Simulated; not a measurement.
# Na2Nb2O6, r2SCAN: a self-consistent calculation at fixed positions

Program: an electronic-structure code (development build), plane waves with its own PAW datasets. The cell matches entry 9015979 of the Crystallography Open Database, at 0.992 times its volume per atom.

## Input

Lengths are in Å, energies in eV and positions fractional. Keys for the starting density, mixing and convergence are left out.

```yaml
crystal:
  lattice:
    - [2.66075037, 1.5361831, 5.19050305]
    - [-2.66075037, 1.5361831, 5.19050305]
    - [0.0, -3.07236621, 5.19050305]
  atoms:
    - { symbol: Na, position: [0.357, 0.357, 0.357] }
    - { symbol: Na, position: [0.643, 0.643, 0.643] }
    - { symbol: Nb, position: [0.1494, 0.1494, 0.1494] }
    - { symbol: Nb, position: [0.8506, 0.8506, 0.8506] }
    - { symbol: O, position: [0.545, 0.981, 0.191] }
    - { symbol: O, position: [0.191, 0.545, 0.981] }
    - { symbol: O, position: [0.981, 0.191, 0.545] }
    - { symbol: O, position: [0.455, 0.019, 0.809] }
    - { symbol: O, position: [0.809, 0.455, 0.019] }
    - { symbol: O, position: [0.019, 0.809, 0.455] }
kpoints:
  mp_grid: { grid: [4, 4, 4], shift: [0.0, 0.0, 0.0] }
magnetization:
  spin_polarized: false
scf:
  occupations: { method: fermi_dirac }
  lower_state_search: "off"
hamiltonian:
  pseudopotentials: { kind: paw }
  xc: r2scan
basis:
  ecutwfc: 500
```

## Result

- Free energy: -15527.4872 eV per cell, -1552.7487 eV per atom (its zero depends on the PAW datasets)
- Energy extrapolated to zero smearing: -15527.4872 eV per cell
- Valence electrons: 80
- k-points at the start of the run: 14
- Spin: not polarised

Electrons near each atom are the smooth valence density's integral over a sphere (radii in Å: Na 1.40, Nb 1.40, O 0.95). The spheres may overlap, only waves up to 11 Å⁻¹ are summed, and the values aren't ionic charges.

| Atom | Electrons |
|---|---|
| Na 1 | 8.41 |
| Na 2 | 8.41 |
| Nb 3 | 11.95 |
| Nb 4 | 11.95 |
| O 5 | 5.78 |
| O 6 | 5.78 |
| O 7 | 5.78 |
| O 8 | 5.78 |
| O 9 | 5.78 |
| O 10 | 5.78 |

Long-wave Fourier components of the smooth valence density, as the integral over the cell of the density times exp(-iG·r), in electrons:

| h k l | d, Å | Re | Im |
|---|---|---|---|
| 1 1 1 | 5.191 | -11.3 | 0.00 |
| 0 0 1 | 4.419 | 5.44 | 0.00 |
| 0 1 0 | 4.419 | 5.44 | 0.00 |
| 1 0 0 | 4.419 | 5.44 | 0.00 |
| 1 1 0 | 3.966 | -14.7 | 0.00 |
| 0 1 1 | 3.966 | -14.7 | 0.00 |
| 1 0 1 | 3.966 | -14.7 | 0.00 |
| 1 1 2 | 2.974 | -18.7 | 0.00 |
| 1 2 1 | 2.974 | -18.7 | 0.00 |
| 2 1 1 | 2.974 | -18.7 | 0.00 |
| 0 1 -1 | 2.661 | 13.5 | 0.00 |
| 1 0 -1 | 2.661 | 13.5 | 0.00 |
| 1 -1 0 | 2.661 | 13.5 | 0.00 |
| 2 2 2 | 2.595 | -5.57 | 0.00 |

This state isn't known to be the ground state.
